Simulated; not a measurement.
# Fe4V4, PBE with spin-orbit coupling: a self-consistent calculation at fixed positions

Program: an electronic-structure code (development build), plane waves with its own PAW datasets. The cell is a known structure type with other elements put in, at an estimated volume. It was generated, and needn't be a real material.

## Input

Lengths are in Å, energies in eV and positions fractional. Keys for the starting density, mixing and convergence are left out.

```yaml
crystal:
  lattice:
    - [4.59064125, 4.18143622, 0.0]
    - [4.59064125, -4.18143622, 0.0]
    - [-0.33928235, 0.0, 2.84527416]
  atoms:
    - { symbol: Fe, position: [0.4715, 0.7215, 0.0525], spin: 4, spin_axis: [0.73929, 0.67339, 0.0] }
    - { symbol: Fe, position: [0.9715, 0.2215, 0.0525], spin: 4, spin_axis: [0.73929, 0.67339, 0.0] }
    - { symbol: Fe, position: [0.0285, 0.7785, 0.9475], spin: 4, spin_axis: [0.73929, 0.67339, 0.0] }
    - { symbol: Fe, position: [0.5285, 0.2785, 0.9475], spin: 4, spin_axis: [0.73929, 0.67339, 0.0] }
    - { symbol: V, position: [0.2645, 0.0145, 0.5274], spin: 2, spin_axis: [0.73929, 0.67339, 0.0] }
    - { symbol: V, position: [0.7645, 0.5145, 0.5274], spin: 2, spin_axis: [0.73929, 0.67339, 0.0] }
    - { symbol: V, position: [0.2355, 0.4855, 0.4726], spin: 2, spin_axis: [0.73929, 0.67339, 0.0] }
    - { symbol: V, position: [0.7355, 0.9855, 0.4726], spin: 2, spin_axis: [0.73929, 0.67339, 0.0] }
kpoints:
  mp_grid: { grid: [3, 3, 6], shift: [0.0, 0.0, 0.0] }
magnetization:
  noncollinear: true
  spin_orbit: true
scf:
  occupations: { method: fermi_dirac, width: 0.0195 }
hamiltonian:
  pseudopotentials: { kind: paw_fr }
  xc: pbe
basis:
  ecutwfc: 420
```

## Result

- Free energy: -29572.1219 eV per cell, -3696.5152 eV per atom (its zero depends on the PAW datasets)
- Energy extrapolated to zero smearing: -29572.1166 eV per cell
- Valence electrons: 116
- k-points at the start of the run: 28
- Spin: spinor wavefunctions
- Total spin moment of the cell: about (0.8, 0.0, -2.1) μB

Electrons near each atom are the smooth valence density's integral over a sphere (radii in Å: Fe 1.40, V 1.40). The spheres may overlap, only waves up to 11 Å⁻¹ are summed, and the values aren't ionic charges. The spin moments are the program's own, under a smooth weight round each atom that overlaps its neighbours', so an atom can show some of a neighbour's spin and they needn't add up to the total.

| Atom | Electrons | Spin moment (x, y, z), μB |
|---|---|---|
| Fe 1 | 15.84 | 0.45, 0.00, -1.20 |
| Fe 2 | 15.84 | 0.45, 0.00, -1.20 |
| Fe 3 | 15.84 | 0.45, 0.00, -1.20 |
| Fe 4 | 15.84 | 0.45, 0.00, -1.20 |
| V 5 | 12.27 | -0.23, 0.00, 0.61 |
| V 6 | 12.27 | -0.23, 0.00, 0.61 |
| V 7 | 12.27 | -0.23, 0.00, 0.61 |
| V 8 | 12.27 | -0.23, 0.00, 0.61 |

Long-wave Fourier components of the smooth valence density, as the integral over the cell of the density times exp(-iG·r), in electrons:

| h k l | d, Å | Re | Im |
|---|---|---|---|
| 1 1 0 | 4.558 | 11.6 | 0.00 |
| 0 2 0 | 3.081 | -10.2 | 0.00 |
| 2 0 0 | 3.081 | 10.2 | 0.00 |
| 0 0 1 | 2.845 | 10.5 | 0.00 |
| 1 1 -1 | 2.553 | 26.5 | 0.00 |
| 1 -1 1 | 2.352 | 17.2 | 0.00 |
| 1 -1 -1 | 2.352 | -17.2 | 0.00 |
| 1 1 1 | 2.295 | 10.0 | 0.00 |
| 2 2 0 | 2.279 | -52.8 | 0.00 |
| 0 2 -1 | 2.179 | -52.8 | 0.00 |
| 2 0 -1 | 2.179 | 52.8 | 0.00 |
| 2 -2 0 | 2.091 | -58.4 | 0.00 |
| 0 2 1 | 2.012 | -54.8 | 0.00 |
| 2 0 1 | 2.012 | 54.8 | 0.00 |

This state isn't known to be the ground state.
